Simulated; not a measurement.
# P2Pt2Se6, a composed functional: a self-consistent calculation at fixed positions

Program: an electronic-structure code (development build), plane waves with its own PAW datasets. The cell is a known structure type with other elements put in, at an estimated volume. It was generated, and needn't be a real material.

## Input

Lengths are in Å, energies in eV and positions fractional. Keys for the starting density, mixing and convergence are left out.

```yaml
crystal:
  lattice:
    - [6.41745, 0.0, 0.0]
    - [-3.208725, 5.557676, 0.0]
    - [-3.208725, 1.852559, 6.760602]
  atoms:
    - { symbol: P, position: [0.5569, 0.4431, 0.6707] }
    - { symbol: Pt, position: [0.8313, 0.1687, 0.4939] }
    - { symbol: Pt, position: [0.1658, 0.8342, 0.4974] }
    - { symbol: Se, position: [0.5697, 0.0582, 0.7438] }
    - { symbol: Se, position: [0.9418, 0.7677, 0.7438] }
    - { symbol: Se, position: [0.2323, 0.4303, 0.7438] }
    - { symbol: P, position: [0.4437, 0.5563, 0.3311] }
    - { symbol: Se, position: [0.4115, 0.917, 0.24] }
    - { symbol: Se, position: [0.083, 0.2545, 0.24] }
    - { symbol: Se, position: [0.7455, 0.5885, 0.24] }
kpoints:
  mp_grid: { grid: [4, 4, 3], shift: [0.0, 0.0, 0.5] }
magnetization:
  spin_polarized: false
scf:
  occupations: { method: fermi_dirac }
  lower_state_search: "off"
hamiltonian:
  pseudopotentials: { kind: paw }
  xc: { exchange: { pbe: 0.59, rpbe: 0.41 }, correlation: lyp }
basis:
  ecutwfc: 420
```

## Result

- Free energy: -59373.7462 eV per cell, -5937.3746 eV per atom (its zero depends on the PAW datasets)
- Energy extrapolated to zero smearing: -59373.6478 eV per cell
- Valence electrons: 142
- k-points at the start of the run: 26
- Spin: not polarised

Electrons near each atom are the smooth valence density's integral over a sphere (radii in Å: P 1.39, Pt 1.40, Se 1.40). The spheres may overlap, only waves up to 11 Å⁻¹ are summed, and the values aren't ionic charges.

| Atom | Electrons |
|---|---|
| P 1 | 4.69 |
| Pt 2 | 16.77 |
| Pt 3 | 16.86 |
| Se 4 | 14.97 |
| Se 5 | 14.97 |
| Se 6 | 14.97 |
| P 7 | 5.02 |
| Se 8 | 15.05 |
| Se 9 | 15.05 |
| Se 10 | 15.05 |

Long-wave Fourier components of the smooth valence density, as its integral over the cell times exp(-iG·r), in electrons:

| h k l | d, Å | Re | Im |
|---|---|---|---|
| 0 0 1 | 6.761 | -35.0 | -0.82 |
| 0 1 0 | 5.360 | 10.3 | 3.15 |
| 1 0 0 | 5.360 | 10.3 | -3.15 |
| 1 -1 -1 | 5.360 | 10.3 | 3.15 |
| 0 1 1 | 4.874 | -12.5 | 1.67 |
| 1 0 -1 | 4.874 | -12.5 | -1.67 |
| 1 -1 0 | 4.874 | -12.5 | 1.67 |
| 0 1 -1 | 3.746 | -9.62 | -1.43 |
| 1 0 1 | 3.746 | -9.62 | 1.43 |
| 1 -1 -2 | 3.746 | -9.62 | -1.43 |
| 0 0 2 | 3.380 | -47.5 | -5.74 |
| 1 -1 1 | 3.276 | 11.7 | -2.27 |
| 0 1 2 | 3.276 | 11.7 | -2.27 |
| 1 0 -2 | 3.276 | 11.7 | 2.27 |

This state isn't known to be the ground state.
